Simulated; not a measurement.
# Zr4Ir8, PBE: a self-consistent calculation at fixed positions

Program: an electronic-structure code (development build), plane waves with its own PAW datasets. The cell is a known structure type with other elements put in, at an estimated volume. It was generated, and needn't be a real material.

## Input

Lengths are in Å, energies in eV and positions fractional. Keys for the starting density, mixing and convergence are left out.

```yaml
crystal:
  lattice:
    - [5.157621, 0.0, 0.0]
    - [-2.578811, 4.466634, 0.0]
    - [0.0, 0.0, 8.53651]
  atoms:
    - { symbol: Zr, position: [0.3333, 0.6667, 0.058] }
    - { symbol: Zr, position: [0.6666, 0.3333, 0.558] }
    - { symbol: Zr, position: [0.3333, 0.6667, 0.442] }
    - { symbol: Zr, position: [0.6667, 0.3334, 0.942] }
    - { symbol: Ir, position: [0.833, 0.666, 0.25] }
    - { symbol: Ir, position: [0.167, 0.833, 0.75] }
    - { symbol: Ir, position: [0.334, 0.167, 0.25] }
    - { symbol: Ir, position: [0.167, 0.334, 0.75] }
    - { symbol: Ir, position: [0.833, 0.167, 0.25] }
    - { symbol: Ir, position: [0.666, 0.833, 0.75] }
    - { symbol: Ir, position: [0.0, 0.0, 0.0] }
    - { symbol: Ir, position: [0.0, 0.0, 0.5] }
kpoints:
  mp_grid: { grid: [4, 4, 2], shift: [0.0, 0.0, 0.5] }
magnetization:
  spin_polarized: false
scf:
  occupations: { method: fermi_dirac }
  lower_state_search: "off"
hamiltonian:
  pseudopotentials: { kind: paw }
  xc: pbe
basis:
  ecutwfc: 420
```

## Result

- Free energy: -112225.8581 eV per cell, -9352.1548 eV per atom (its zero depends on the PAW datasets)
- Energy extrapolated to zero smearing: -112225.6454 eV per cell
- Valence electrons: 184
- k-points at the start of the run: 10
- Spin: not polarised

Electrons near each atom are the smooth valence density's integral over a sphere (radii in Å: Zr 1.40, Ir 1.40). The spheres may overlap, only waves up to 11 Å⁻¹ are summed, and the values aren't ionic charges.

| Atom | Electrons |
|---|---|
| Zr 1 | 10.05 |
| Zr 2 | 10.05 |
| Zr 3 | 10.05 |
| Zr 4 | 10.05 |
| Ir 5 | 16.34 |
| Ir 6 | 16.34 |
| Ir 7 | 16.34 |
| Ir 8 | 16.34 |
| Ir 9 | 16.34 |
| Ir 10 | 16.34 |
| Ir 11 | 16.30 |
| Ir 12 | 16.30 |

Long-wave Fourier components of the smooth valence density, as the integral over the cell of the density times exp(-iG·r), in electrons:

| h k l | d, Å | Re | Im |
|---|---|---|---|
| 1 0 0 | 4.467 | 22.5 | 0.00 |
| 0 1 0 | 4.467 | 22.5 | 0.00 |
| 1 -1 0 | 4.467 | 22.5 | -0.01 |
| 0 0 2 | 4.268 | -27.1 | 0.00 |
| 1 0 1 | 3.958 | 12.0 | 0.00 |
| 1 0 -1 | 3.958 | -12.0 | 0.00 |
| 0 1 1 | 3.958 | -12.0 | 0.00 |
| 0 1 -1 | 3.958 | 12.0 | 0.00 |
| 1 -1 1 | 3.958 | -12.0 | 0.00 |
| 1 -1 -1 | 3.958 | 12.0 | 0.00 |
| 0 1 2 | 3.086 | 1.33 | 0.00 |
| 0 1 -2 | 3.086 | 1.33 | 0.00 |
| 1 0 2 | 3.086 | 1.33 | 0.00 |
| 1 0 -2 | 3.086 | 1.33 | 0.00 |

This state isn't known to be the ground state.
